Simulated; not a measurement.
# H2Al2Sr, PBE: a self-consistent calculation at fixed positions

Program: an electronic-structure code (development build), plane waves with its own PAW datasets. The cell is strained, with displaced atoms. It was generated, and needn't be a real material.

## Input

Lengths are in Å, energies in eV and positions fractional. Keys for the starting density, mixing and convergence are left out.

```yaml
crystal:
  lattice:
    - [2.199876, 3.851959, -0.022503]
    - [-2.224046, 3.865913, -0.050303]
    - [0.029004, -0.043856, 4.843174]
  atoms:
    - { symbol: H, position: [0.332574, 0.351905, 0.096206] }
    - { symbol: H, position: [0.671335, 0.685358, 0.902611] }
    - { symbol: Al, position: [0.3484, 0.317903, 0.487119] }
    - { symbol: Al, position: [0.653582, 0.675265, 0.542366] }
    - { symbol: Sr, position: [0.002803, 0.996767, 0.029652] }
kpoints:
  mp_grid: { grid: [5, 5, 4], shift: [0.5, 0.0, 0.0] }
magnetization:
  spin_polarized: false
scf:
  occupations: { method: fermi_dirac }
  lower_state_search: "off"
hamiltonian:
  pseudopotentials: { kind: paw }
  xc: pbe
basis:
  ecutwfc: 420
```

## Result

- Free energy: -4652.3016 eV per cell, -930.4603 eV per atom (its zero depends on the PAW datasets)
- Energy extrapolated to zero smearing: -4652.2935 eV per cell
- Valence electrons: 18
- k-points at the start of the run: 51
- Spin: not polarised

Electrons near each atom are the smooth valence density's integral over a sphere (radii in Å: H 0.66, Al 1.40, Sr 1.40). The spheres may overlap, only waves up to 11 Å⁻¹ are summed, and the values aren't ionic charges.

| Atom | Electrons |
|---|---|
| H 1 | 0.64 |
| H 2 | 0.66 |
| Al 3 | 2.16 |
| Al 4 | 2.23 |
| Sr 5 | 8.03 |

Long-wave Fourier components of the smooth valence density, as its integral over the cell times exp(-iG·r), in electrons:

| h k l | d, Å | Re | Im |
|---|---|---|---|
| 0 0 1 | 4.842 | 5.05 | -1.00 |
| 1 1 0 | 3.858 | 3.98 | 0.11 |
| 0 1 0 | 3.848 | 4.13 | 0.21 |
| 1 0 0 | 3.828 | 3.83 | -0.08 |
| 1 1 -1 | 3.045 | 3.61 | 1.10 |
| 0 1 -1 | 3.042 | 5.37 | 1.02 |
| 1 0 1 | 3.005 | 3.63 | -0.97 |
| 1 0 -1 | 3.001 | 5.42 | 0.83 |
| 1 1 1 | 2.991 | 5.26 | -0.88 |
| 0 1 1 | 2.984 | 3.44 | -0.64 |
| 0 0 2 | 2.421 | 3.96 | -1.29 |
| 1 2 0 | 2.230 | 3.78 | -0.22 |
| 2 1 0 | 2.218 | 3.83 | -0.20 |
| 1 -1 0 | 2.212 | 3.78 | 0.01 |

This state isn't known to be the ground state.
